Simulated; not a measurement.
# P2Cd6Se6, PBE: a self-consistent calculation at fixed positions

Program: an electronic-structure code (development build), plane waves with its own PAW datasets. The cell is a known structure type with other elements put in, then strained and with its atoms displaced. It was generated, and needn't be a real material.

## Input

Lengths are in Å, energies in eV and positions fractional. Keys for the starting density, mixing and convergence are left out.

```yaml
crystal:
  lattice:
    - [5.812821, 3.349375, 2.985432]
    - [-5.803178, 3.276004, 3.04874]
    - [-0.058719, -6.723331, 3.126515]
  atoms:
    - { symbol: P, position: [0.015913, 0.970765, 0.998049] }
    - { symbol: P, position: [0.501964, 0.482249, 0.500641] }
    - { symbol: Cd, position: [0.450862, 0.268161, 0.88478] }
    - { symbol: Cd, position: [0.950184, 0.501653, 0.287892] }
    - { symbol: Cd, position: [0.273903, 0.902065, 0.484317] }
    - { symbol: Cd, position: [0.404854, 0.761809, 0.982726] }
    - { symbol: Cd, position: [0.748382, 0.948271, 0.387124] }
    - { symbol: Cd, position: [0.965491, 0.406656, 0.776533] }
    - { symbol: Se, position: [0.59646, 0.261586, 0.277405] }
    - { symbol: Se, position: [0.292458, 0.623561, 0.2437] }
    - { symbol: Se, position: [0.255881, 0.268371, 0.600011] }
    - { symbol: Se, position: [0.758464, 0.753447, 0.097238] }
    - { symbol: Se, position: [0.718921, 0.051429, 0.754924] }
    - { symbol: Se, position: [0.085842, 0.748821, 0.736816] }
kpoints:
  mp_grid: { grid: [3, 3, 3], shift: [0.5, 0.0, 0.0] }
magnetization:
  spin_polarized: false
scf:
  occupations: { method: fermi_dirac }
  lower_state_search: "off"
hamiltonian:
  pseudopotentials: { kind: paw }
  xc: pbe
basis:
  ecutwfc: 420
```

## Result

- Free energy: -83849.9716 eV per cell, -5989.2837 eV per atom (its zero depends on the PAW datasets)
- Energy extrapolated to zero smearing: -83849.8491 eV per cell
- Valence electrons: 226
- k-points at the start of the run: 14
- Spin: not polarised

Electrons near each atom are the smooth valence density's integral over a sphere (radii in Å: P 1.39, Cd 1.40, Se 1.40). The spheres may overlap, only waves up to 11 Å⁻¹ are summed, and the values aren't ionic charges.

| Atom | Electrons |
|---|---|
| P 1 | 4.13 |
| P 2 | 4.22 |
| Cd 3 | 18.84 |
| Cd 4 | 18.70 |
| Cd 5 | 18.77 |
| Cd 6 | 18.83 |
| Cd 7 | 18.78 |
| Cd 8 | 18.67 |
| Se 9 | 14.94 |
| Se 10 | 15.10 |
| Se 11 | 15.20 |
| Se 12 | 15.14 |
| Se 13 | 14.87 |
| Se 14 | 15.04 |

Long-wave Fourier components of the smooth valence density, as its integral over the cell times exp(-iG·r), in electrons:

| h k l | d, Å | Re | Im |
|---|---|---|---|
| 0 0 1 | 6.838 | -4.01 | 1.09 |
| 0 1 0 | 6.748 | -1.11 | 12.5 |
| 1 0 0 | 6.720 | -6.16 | -5.36 |
| 1 0 -1 | 5.828 | -36.0 | -1.07 |
| 1 -1 0 | 5.807 | -36.6 | 2.05 |
| 0 1 -1 | 5.766 | -43.2 | 1.34 |
| 1 -1 -1 | 4.463 | -0.99 | 4.66 |
| 1 -1 1 | 4.391 | 10.6 | 6.78 |
| 1 1 -1 | 4.361 | 4.51 | 2.81 |
| 0 1 1 | 4.203 | 8.77 | 24.0 |
| 1 0 1 | 4.166 | 2.40 | 21.2 |
| 1 1 0 | 4.133 | -12.0 | 30.0 |
| 1 0 -2 | 3.546 | -23.7 | -17.3 |
| 0 1 -2 | 3.514 | 22.8 | 18.5 |

This state isn't known to be the ground state.
